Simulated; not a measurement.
# Bi2Cl4Cu2Se2, PBE +U: a self-consistent calculation at fixed positions

Program: an electronic-structure code (development build), plane waves with its own PAW datasets. The cell is a known structure type with other elements put in, then strained and with its atoms displaced. It was generated, and needn't be a real material.

## Input

Lengths are in Å, energies in eV and positions fractional. Keys for the starting density, mixing and convergence are left out.

```yaml
crystal:
  lattice:
    - [3.917659, -0.035544, -0.010292]
    - [2.016081, -6.568405, -0.038256]
    - [0.022292, -0.044525, -8.749337]
  atoms:
    - { symbol: Bi, position: [0.293621, 0.415904, 0.775351] }
    - { symbol: Bi, position: [0.66736, 0.610539, 0.268374] }
    - { symbol: Cl, position: [0.399423, 0.279516, 0.423384] }
    - { symbol: Cl, position: [0.674678, 0.73116, 0.954021] }
    - { symbol: Cl, position: [0.618087, 0.717468, 0.558927] }
    - { symbol: Cl, position: [0.388309, 0.303644, 0.083212] }
    - { symbol: Cu, position: [0.015953, 0.965156, 0.48564] }
    - { symbol: Cu, position: [0.055104, 0.011194, 0.992384] }
    - { symbol: Se, position: [0.919248, 0.115347, 0.740892] }
    - { symbol: Se, position: [0.137738, 0.854017, 0.232419] }
kpoints:
  mp_grid: { grid: [5, 3, 2], shift: [0.5, 0.5, 0.5] }
magnetization:
  spin_polarized: true
scf:
  occupations: { method: fermi_dirac, width: 0.0226 }
hamiltonian:
  pseudopotentials: { kind: paw }
  xc: pbe
  hubbard:
    projectors: all-electron-ortho-atomic
    sites:
      - { species: Cu, l: d, u_eff: 3.3 }
      - { species: Cl, l: p, u_eff: 0.0 }
    v: [{ species: [Cu, Cl], l: [d, p], v: 0.83, r_cut: 3.045 }]
basis:
  ecutwfc: 420
```

## Result

- Free energy: -53302.4316 eV per cell, -5330.2432 eV per atom (its zero depends on the PAW datasets)
- Energy extrapolated to zero smearing: -53302.4316 eV per cell
- Valence electrons: 128
- k-points at the start of the run: 15
- Spin: collinear, with every site's spin moment under 0.01 μB

Electrons near each atom are the smooth valence density's integral over a sphere (radii in Å: Bi 1.40, Cl 1.28, Cu 1.40, Se 1.40). The spheres may overlap, only waves up to 11 Å⁻¹ are summed, and the values aren't ionic charges.

| Atom | Electrons |
|---|---|
| Bi 1 | 12.58 |
| Bi 2 | 12.88 |
| Cl 3 | 6.16 |
| Cl 4 | 6.20 |
| Cl 5 | 6.22 |
| Cl 6 | 6.16 |
| Cu 7 | 18.42 |
| Cu 8 | 18.49 |
| Se 9 | 15.08 |
| Se 10 | 15.48 |

Long-wave Fourier components of the smooth valence density, as its integral over the cell times exp(-iG·r), in electrons:

| h k l | d, Å | Re | Im |
|---|---|---|---|
| 0 0 1 | 8.749 | 1.48 | -2.88 |
| 0 1 0 | 6.550 | 29.2 | 6.44 |
| 0 1 1 | 5.269 | 24.9 | -3.26 |
| 0 1 -1 | 5.218 | -24.9 | -5.46 |
| 0 0 2 | 4.375 | 0.17 | 5.13 |
| 1 1 0 | 3.771 | 41.0 | -4.86 |
| 1 0 0 | 3.735 | 29.7 | -9.78 |
| 0 1 2 | 3.655 | 28.1 | 0.16 |
| 0 1 -2 | 3.621 | 25.5 | 3.32 |
| 1 1 1 | 3.473 | -9.76 | -6.10 |
| 1 1 -1 | 3.454 | 6.30 | -2.54 |
| 1 0 1 | 3.437 | -2.15 | -1.01 |
| 1 0 -1 | 3.433 | 3.87 | -11.9 |
| 0 2 0 | 3.275 | 18.5 | 4.42 |

This state isn't known to be the ground state.
